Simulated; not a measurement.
# Ca4C6Sr2H2, PBE: a self-consistent calculation at fixed positions

Program: an electronic-structure code (development build), plane waves with its own PAW datasets. The cell is a known structure type with other elements put in, then strained and with its atoms displaced. It was generated, and needn't be a real material.

## Input

Lengths are in Å, energies in eV and positions fractional. Keys for the starting density, mixing and convergence are left out.

```yaml
crystal:
  lattice:
    - [7.20829, 0.189555, 0.119156]
    - [0.189555, 7.570818, -0.140713]
    - [0.065515, -0.077368, 4.207574]
  atoms:
    - { symbol: Ca, position: [0.182899, 0.68446, 0.495934] }
    - { symbol: Ca, position: [0.321405, 0.176149, 0.499085] }
    - { symbol: Ca, position: [0.822358, 0.314614, 0.505927] }
    - { symbol: Ca, position: [0.683289, 0.818237, 0.506729] }
    - { symbol: C, position: [0.635603, 0.142507, 0.007144] }
    - { symbol: C, position: [0.866993, 0.638329, 0.992427] }
    - { symbol: C, position: [0.35823, 0.860621, 0.996611] }
    - { symbol: C, position: [0.133689, 0.361809, 0.993216] }
    - { symbol: C, position: [0.001199, 0.502065, 0.999604] }
    - { symbol: C, position: [0.499596, 0.9909, 0.0019] }
    - { symbol: Sr, position: [0.999259, 0.006892, 0.003009] }
    - { symbol: Sr, position: [0.500811, 0.500381, 0.004895] }
    - { symbol: H, position: [0.994238, 0.002455, 0.510914] }
    - { symbol: H, position: [0.502164, 0.496184, 0.50657] }
kpoints:
  mp_grid: { grid: [3, 3, 4], shift: [0.0, 0.0, 0.0] }
magnetization:
  spin_polarized: false
scf:
  occupations: { method: fermi_dirac }
  lower_state_search: "off"
hamiltonian:
  pseudopotentials: { kind: paw }
  xc: pbe
basis:
  ecutwfc: 420
```

## Result

- Free energy: -15891.7615 eV per cell, -1135.1258 eV per atom (its zero depends on the PAW datasets)
- Energy extrapolated to zero smearing: -15891.6752 eV per cell
- Valence electrons: 86
- k-points at the start of the run: 19
- Spin: not polarised

Electrons near each atom are the smooth valence density's integral over a sphere (radii in Å: Ca 1.40, C 1.06, Sr 1.40, H 0.66). The spheres may overlap, only waves up to 11 Å⁻¹ are summed, and the values aren't ionic charges.

| Atom | Electrons |
|---|---|
| Ca 1 | 8.43 |
| Ca 2 | 8.43 |
| Ca 3 | 8.44 |
| Ca 4 | 8.43 |
| C 5 | 3.67 |
| C 6 | 3.95 |
| C 7 | 3.81 |
| C 8 | 3.93 |
| C 9 | 4.40 |
| C 10 | 4.05 |
| Sr 11 | 8.26 |
| Sr 12 | 8.24 |
| H 13 | 0.68 |
| H 14 | 0.68 |

Long-wave Fourier components of the smooth valence density, as its integral over the cell times exp(-iG·r), in electrons:

| h k l | d, Å | Re | Im |
|---|---|---|---|
| 0 1 0 | 7.559 | 0.53 | -0.09 |
| 1 0 0 | 7.198 | 0.23 | -0.01 |
| 1 1 0 | 5.354 | -0.73 | -0.57 |
| 1 -1 0 | 5.082 | -1.42 | 0.28 |
| 0 0 1 | 4.204 | 1.32 | 0.32 |
| 0 2 0 | 3.780 | -0.66 | -0.62 |
| 0 1 -1 | 3.735 | -0.47 | -0.01 |
| 1 0 1 | 3.684 | -0.41 | 0.21 |
| 0 1 1 | 3.615 | -0.62 | -0.20 |
| 2 0 0 | 3.599 | 0.22 | 0.48 |
| 1 0 -1 | 3.578 | 0.66 | -0.38 |
| 1 2 0 | 3.421 | -8.82 | -0.79 |
| 1 -1 1 | 3.321 | 3.34 | 0.24 |
| 2 1 0 | 3.317 | 8.03 | -0.40 |

This state isn't known to be the ground state.
